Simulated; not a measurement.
# Li3GdBi2, a composed functional: a self-consistent calculation at fixed positions

Program: an electronic-structure code (development build), plane waves with its own PAW datasets. The cell is strained, with displaced atoms. It was generated, and needn't be a real material.

## Input

Lengths are in Å, energies in eV and positions fractional. Keys for the starting density, mixing and convergence are left out.

```yaml
crystal:
  lattice:
    - [4.690009, -0.024748, -0.008878]
    - [-2.366437, 4.009404, -0.002364]
    - [-0.014086, -0.012464, 7.243927]
  atoms:
    - { symbol: Li, position: [0.325642, 0.669479, 0.64441] }
    - { symbol: Li, position: [0.698457, 0.346074, 0.362988] }
    - { symbol: Li, position: [0.047504, 0.012652, 0.431757] }
    - { symbol: Gd, position: [0.960562, 0.983316, 0.018622] }
    - { symbol: Bi, position: [0.370685, 0.749765, 0.271896] }
    - { symbol: Bi, position: [0.71215, 0.341284, 0.734753] }
kpoints:
  mp_grid: { grid: [5, 5, 3], shift: [0.0, 0.0, 0.0] }
magnetization:
  spin_polarized: false
scf:
  occupations: { method: fermi_dirac }
  lower_state_search: "off"
hamiltonian:
  pseudopotentials: { kind: paw }
  xc: { exchange: { rpw86: 0.72, slater: 0.28 }, correlation: lyp }
basis:
  ecutwfc: 420
```

## Result

- Free energy: -34556.2795 eV per cell, -5759.3799 eV per atom (its zero depends on the PAW datasets)
- Energy extrapolated to zero smearing: -34556.0513 eV per cell
- Valence electrons: 57
- k-points at the start of the run: 38
- Spin: not polarised

Electrons near each atom are the smooth valence density's integral over a sphere (radii in Å: Li 1.40, Gd 1.40, Bi 1.40). The spheres may overlap, only waves up to 11 Å⁻¹ are summed, and the values aren't ionic charges.

| Atom | Electrons |
|---|---|
| Li 1 | 2.86 |
| Li 2 | 2.96 |
| Li 3 | 2.70 |
| Gd 4 | 15.81 |
| Bi 5 | 13.14 |
| Bi 6 | 13.04 |

Long-wave Fourier components of the smooth valence density, as its integral over the cell times exp(-iG·r), in electrons:

| h k l | d, Å | Re | Im |
|---|---|---|---|
| 0 0 1 | 7.244 | 7.03 | -2.80 |
| 1 -1 0 | 4.064 | -2.37 | 1.07 |
| 1 0 0 | 4.026 | 3.29 | 5.20 |
| 0 1 0 | 3.997 | 7.03 | 2.96 |
| 0 0 2 | 3.622 | -6.27 | -0.43 |
| 1 -1 -1 | 3.547 | 2.38 | 3.76 |
| 1 -1 1 | 3.542 | 23.6 | 0.04 |
| 1 0 -1 | 3.527 | 24.5 | 1.58 |
| 1 0 1 | 3.512 | -0.95 | 5.12 |
| 0 1 -1 | 3.505 | -2.64 | 7.98 |
| 0 1 1 | 3.494 | 26.0 | -6.28 |
| 1 -1 -2 | 2.706 | 19.1 | 2.76 |
| 1 -1 2 | 2.702 | 21.4 | -0.25 |
| 1 0 -2 | 2.700 | 16.1 | 1.96 |

This state isn't known to be the ground state.
